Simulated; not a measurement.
# Si16C15, r2SCAN: a self-consistent calculation at fixed positions

Program: an electronic-structure code (development build), plane waves with its own PAW datasets. The cell is a slab in vacuum. It was generated, and needn't be a real material.

## Input

Lengths are in Å, energies in eV and positions fractional. Keys for the starting density, mixing and convergence are left out.

```yaml
crystal:
  lattice:
    - [12.51088516, 0.0, 0.0]
    - [-6.25544258, 10.83474437, 0.0]
    - [0.0, 0.0, 12.0]
  atoms:
    - { symbol: Si, position: [0.0, 0.0, 0.5], spin: 0.3333 }
    - { symbol: Si, position: [0.0, 0.25, 0.5] }
    - { symbol: Si, position: [0.0, 0.5, 0.5] }
    - { symbol: Si, position: [0.0, 0.75, 0.5] }
    - { symbol: Si, position: [0.25, 0.0, 0.5] }
    - { symbol: Si, position: [0.25, 0.25, 0.5] }
    - { symbol: Si, position: [0.25, 0.5, 0.5] }
    - { symbol: Si, position: [0.25, 0.75, 0.5] }
    - { symbol: Si, position: [0.5, 0.0, 0.5] }
    - { symbol: Si, position: [0.5, 0.25, 0.5] }
    - { symbol: Si, position: [0.5, 0.5, 0.5] }
    - { symbol: Si, position: [0.5, 0.75, 0.5] }
    - { symbol: Si, position: [0.75, 0.0, 0.5], spin: 0.3333 }
    - { symbol: Si, position: [0.75, 0.25, 0.5] }
    - { symbol: Si, position: [0.75, 0.5, 0.5] }
    - { symbol: Si, position: [0.75, 0.75, 0.5], spin: 0.3333 }
    - { symbol: C, position: [0.083333333, 0.166666667, 0.5] }
    - { symbol: C, position: [0.083333333, 0.416666667, 0.5] }
    - { symbol: C, position: [0.083333333, 0.666666667, 0.5] }
    - { symbol: C, position: [0.083333333, 0.916666667, 0.5] }
    - { symbol: C, position: [0.333333333, 0.166666667, 0.5] }
    - { symbol: C, position: [0.333333333, 0.416666667, 0.5] }
    - { symbol: C, position: [0.333333333, 0.666666667, 0.5] }
    - { symbol: C, position: [0.333333333, 0.916666667, 0.5] }
    - { symbol: C, position: [0.583333333, 0.166666667, 0.5] }
    - { symbol: C, position: [0.583333333, 0.416666667, 0.5] }
    - { symbol: C, position: [0.583333333, 0.666666667, 0.5] }
    - { symbol: C, position: [0.583333333, 0.916666667, 0.5] }
    - { symbol: C, position: [0.833333333, 0.166666667, 0.5] }
    - { symbol: C, position: [0.833333333, 0.416666667, 0.5] }
    - { symbol: C, position: [0.833333333, 0.666666667, 0.5] }
kpoints:
  mp_grid: { grid: [2, 2, 1], shift: [0.0, 0.0, 0.0] }
magnetization:
  spin_polarized: true
scf:
  occupations: { method: fermi_dirac }
hamiltonian:
  pseudopotentials: { kind: paw }
  xc: r2scan
basis:
  ecutwfc: 500
total_charge: 1
```

## Result

- Free energy: -13985.2330 eV per cell, -451.1365 eV per atom (its zero depends on the PAW datasets)
- Energy extrapolated to zero smearing: -13985.1861 eV per cell
- Valence electrons: 123
- k-points at the start of the run: 2
- Spin: collinear
- Total spin moment of the cell: about 1.0 μB

Electrons near each atom are the smooth valence density's integral over a sphere (radii in Å: Si 1.40, C 1.06). The spheres may overlap, only waves up to 11 Å⁻¹ are summed, and the values aren't ionic charges. The spin moments are the program's own, from other spheres that don't overlap.

| Atom | Electrons | Spin moment, μB |
|---|---|---|
| Si 1 | 3.71 | 0.06 |
| Si 2 | 4.27 | 0.00 |
| Si 3 | 4.27 | 0.00 |
| Si 4 | 4.27 | 0.00 |
| Si 5 | 4.26 | 0.00 |
| Si 6 | 4.26 | 0.00 |
| Si 7 | 4.27 | 0.00 |
| Si 8 | 4.27 | 0.00 |
| Si 9 | 4.26 | 0.00 |
| Si 10 | 4.27 | 0.00 |
| Si 11 | 4.26 | 0.00 |
| Si 12 | 4.27 | 0.00 |
| Si 13 | 3.71 | 0.06 |
| Si 14 | 4.26 | 0.00 |
| Si 15 | 4.26 | 0.00 |
| Si 16 | 3.71 | 0.06 |
| C 17 | 4.14 | 0.02 |
| C 18 | 4.16 | 0.00 |
| C 19 | 4.16 | 0.00 |
| C 20 | 4.14 | 0.02 |
| C 21 | 4.16 | -0.01 |
| C 22 | 4.16 | 0.00 |
| C 23 | 4.16 | 0.00 |
| C 24 | 4.16 | 0.00 |
| C 25 | 4.16 | -0.01 |
| C 26 | 4.16 | -0.01 |
| C 27 | 4.14 | 0.02 |
| C 28 | 4.14 | 0.02 |
| C 29 | 4.14 | 0.02 |
| C 30 | 4.16 | 0.00 |
| C 31 | 4.14 | 0.02 |

Long-wave Fourier components of the smooth valence density, as its integral over the cell times exp(-iG·r), in electrons:

| h k l | d, Å | Re | Im |
|---|---|---|---|
| 0 0 1 | 12.000 | -116 | 0.00 |
| 0 1 0 | 10.835 | -3.44 | -2.00 |
| 1 0 0 | 10.835 | -2.00 | -3.44 |
| 1 -1 0 | 10.835 | -3.44 | -2.00 |
| 0 1 1 | 8.042 | 3.32 | 1.93 |
| 0 1 -1 | 8.042 | 3.32 | 1.93 |
| 1 0 1 | 8.042 | 1.93 | 3.32 |
| 1 0 -1 | 8.042 | 1.93 | 3.32 |
| 1 -1 1 | 8.042 | 3.32 | 1.93 |
| 1 -1 -1 | 8.042 | 3.32 | 1.93 |
| 1 1 0 | 6.255 | 0.00 | -3.67 |
| 1 -2 0 | 6.255 | -3.67 | 0.00 |
| 2 -1 0 | 6.255 | 0.00 | -3.67 |
| 0 0 2 | 6.000 | 98.5 | 0.00 |

This state isn't known to be the ground state.
